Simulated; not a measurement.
# RhSm, HSE06: a self-consistent calculation at fixed positions

Program: an electronic-structure code (development build), plane waves with its own PAW datasets. The cell matches entry 2310183 of the Crystallography Open Database, at 0.968 times its volume per atom.

## Input

Lengths are in Å, energies in eV and positions fractional. Keys for the starting density, mixing and convergence are left out.

```yaml
crystal:
  lattice:
    - [3.42632457, 0.0, 0.0]
    - [0.0, 3.42632457, 0.0]
    - [0.0, 0.0, 3.42632457]
  atoms:
    - { symbol: Rh, position: [0.0, 0.0, 0.0], spin: 1.0 }
    - { symbol: Sm, position: [0.5, 0.5, 0.5], spin: -5.0 }
kpoints:
  mp_grid: { grid: [5, 5, 5], shift: [0, 0, 0] }
magnetization:
  spin_polarized: true
scf:
  occupations: { method: fermi_dirac, width: 0.0299 }
hamiltonian:
  pseudopotentials: { kind: paw }
  xc: hse06
basis:
  ecutwfc: 420
```

## Result

- Free energy: -14652.5061 eV per cell, -7326.2531 eV per atom (its zero depends on the PAW datasets)
- Energy extrapolated to zero smearing: -14652.5061 eV per cell
- Valence electrons: 33
- k-points at the start of the run: 10
- Spin: collinear
- Total spin moment of the cell: about -5.0 μB

Electrons near each atom are the smooth valence density's integral over a sphere (radii in Å: Rh 1.40, Sm 1.40). The spheres may overlap, only waves up to 11 Å⁻¹ are summed, and the values aren't ionic charges. The spin moments are the program's own, from other spheres that don't overlap.

| Atom | Electrons | Spin moment, μB |
|---|---|---|
| Rh 1 | 16.34 | 0.36 |
| Sm 2 | 13.73 | -5.14 |

Long-wave Fourier components of the smooth valence density, as its integral over the cell times exp(-iG·r), in electrons:

| h k l | d, Å | Re | Im |
|---|---|---|---|
| 0 0 1 | 3.426 | 2.26 | 0.00 |
| 0 1 0 | 3.426 | 2.26 | 0.00 |
| 1 0 0 | 3.426 | 2.26 | 0.00 |
| 0 1 1 | 2.423 | 15.4 | 0.00 |
| 0 1 -1 | 2.423 | 15.4 | 0.00 |
| 1 0 1 | 2.423 | 15.4 | 0.00 |
| 1 0 -1 | 2.423 | 15.4 | 0.00 |
| 1 1 0 | 2.423 | 15.4 | 0.00 |
| 1 -1 0 | 2.423 | 15.4 | 0.00 |
| 1 1 1 | 1.978 | 1.51 | 0.00 |
| 1 1 -1 | 1.978 | 1.51 | 0.00 |
| 1 -1 1 | 1.978 | 1.51 | 0.00 |
| 1 -1 -1 | 1.978 | 1.51 | 0.00 |
| 0 0 2 | 1.713 | 8.69 | 0.00 |

This state isn't known to be the ground state. A hybrid can settle in a wrong state on a partly filled d or f shell, so these values are doubtful.
